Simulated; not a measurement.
# Ni2O4Ag4, r2SCAN +U: a self-consistent calculation at fixed positions

Program: an electronic-structure code (development build), plane waves with its own PAW datasets. The cell matches entry 1509682 of the Crystallography Open Database, at 0.992 times its volume per atom.

## Input

Lengths are in Å, energies in eV and positions fractional. Keys for the starting density, mixing and convergence are left out.

```yaml
crystal:
  lattice:
    - [5.03450058, 0.0, 0.0]
    - [4.1954238, -1.45332215, -8.00780555]
    - [4.1954238, 1.45332215, -8.00780555]
  atoms:
    - { symbol: Ni, position: [0.0, 0.0, 0.0], spin: 2.0 }
    - { symbol: Ni, position: [0.5, 0.5, 0.5], spin: 2.0 }
    - { symbol: O, position: [0.45275, 0.93665, 0.93665], spin: 0.0 }
    - { symbol: O, position: [0.95275, 0.43665, 0.43665], spin: 0.0 }
    - { symbol: O, position: [0.04725, 0.56335, 0.56335], spin: 0.0 }
    - { symbol: O, position: [0.54725, 0.06335, 0.06335], spin: 0.0 }
    - { symbol: Ag, position: [0.470535, 0.320565, 0.320565], spin: 0.0 }
    - { symbol: Ag, position: [0.970535, 0.820565, 0.820565], spin: 0.0 }
    - { symbol: Ag, position: [0.029465, 0.179435, 0.179435], spin: 0.0 }
    - { symbol: Ag, position: [0.529465, 0.679435, 0.679435], spin: 0.0 }
kpoints:
  mp_grid: { grid: [4, 6, 6], shift: [0.5, 0.5, 0.5] }
magnetization:
  spin_polarized: true
scf:
  occupations: { method: cold, width: 0.2204 }
hamiltonian:
  pseudopotentials: { kind: paw }
  xc: r2scan
  hubbard:
    projectors: all-electron-ortho-atomic
    sites: [{ species: Ni, l: d, u_eff: 1.37 }]
basis:
  ecutwfc: 500
```

## Result

- Free energy: -44375.3178 eV per cell, -4437.5318 eV per atom (its zero depends on the PAW datasets)
- Energy extrapolated to zero smearing: -44375.3208 eV per cell
- Valence electrons: 136
- k-points at the start of the run: 42
- Spin: collinear
- Total spin moment of the cell: about 2.0 μB

Electrons near each atom are the smooth valence density's integral over a sphere (radii in Å: Ni 1.38, O 0.95, Ag 1.40). The spheres may overlap, only waves up to 11 Å⁻¹ are summed, and the values aren't ionic charges. The spin moments are the program's own, from other spheres that don't overlap.

| Atom | Electrons | Spin moment, μB |
|---|---|---|
| Ni 1 | 18.35 | 1.08 |
| Ni 2 | 18.35 | 1.08 |
| O 3 | 5.68 | -0.06 |
| O 4 | 5.68 | -0.06 |
| O 5 | 5.68 | -0.06 |
| O 6 | 5.68 | -0.06 |
| Ag 7 | 18.08 | -0.02 |
| Ag 8 | 18.08 | -0.02 |
| Ag 9 | 18.08 | -0.02 |
| Ag 10 | 18.08 | -0.02 |

Long-wave Fourier components of the smooth valence density, as the integral over the cell of the density times exp(-iG·r), in electrons:

| h k l | d, Å | Re | Im |
|---|---|---|---|
| 0 1 1 | 8.008 | 5.38 | 0.00 |
| 0 2 2 | 4.004 | 17.9 | 0.00 |
| 0 3 3 | 2.669 | 54.0 | 0.00 |
| 2 2 2 | 2.503 | 22.8 | 0.00 |
| 1 0 1 | 2.503 | 23.7 | 0.00 |
| 1 1 0 | 2.503 | 23.7 | 0.00 |
| 2 1 1 | 2.464 | -10.3 | 0.00 |
| 1 1 2 | 2.464 | -16.0 | 0.00 |
| 1 2 1 | 2.464 | -16.0 | 0.00 |
| 2 3 3 | 2.322 | 35.6 | 0.00 |
| 1 0 -1 | 2.322 | 32.6 | 0.00 |
| 1 -1 0 | 2.322 | 32.6 | 0.00 |
| 2 0 0 | 2.230 | 70.1 | 0.00 |
| 1 2 3 | 2.230 | 66.4 | 0.00 |

This state isn't known to be the ground state.
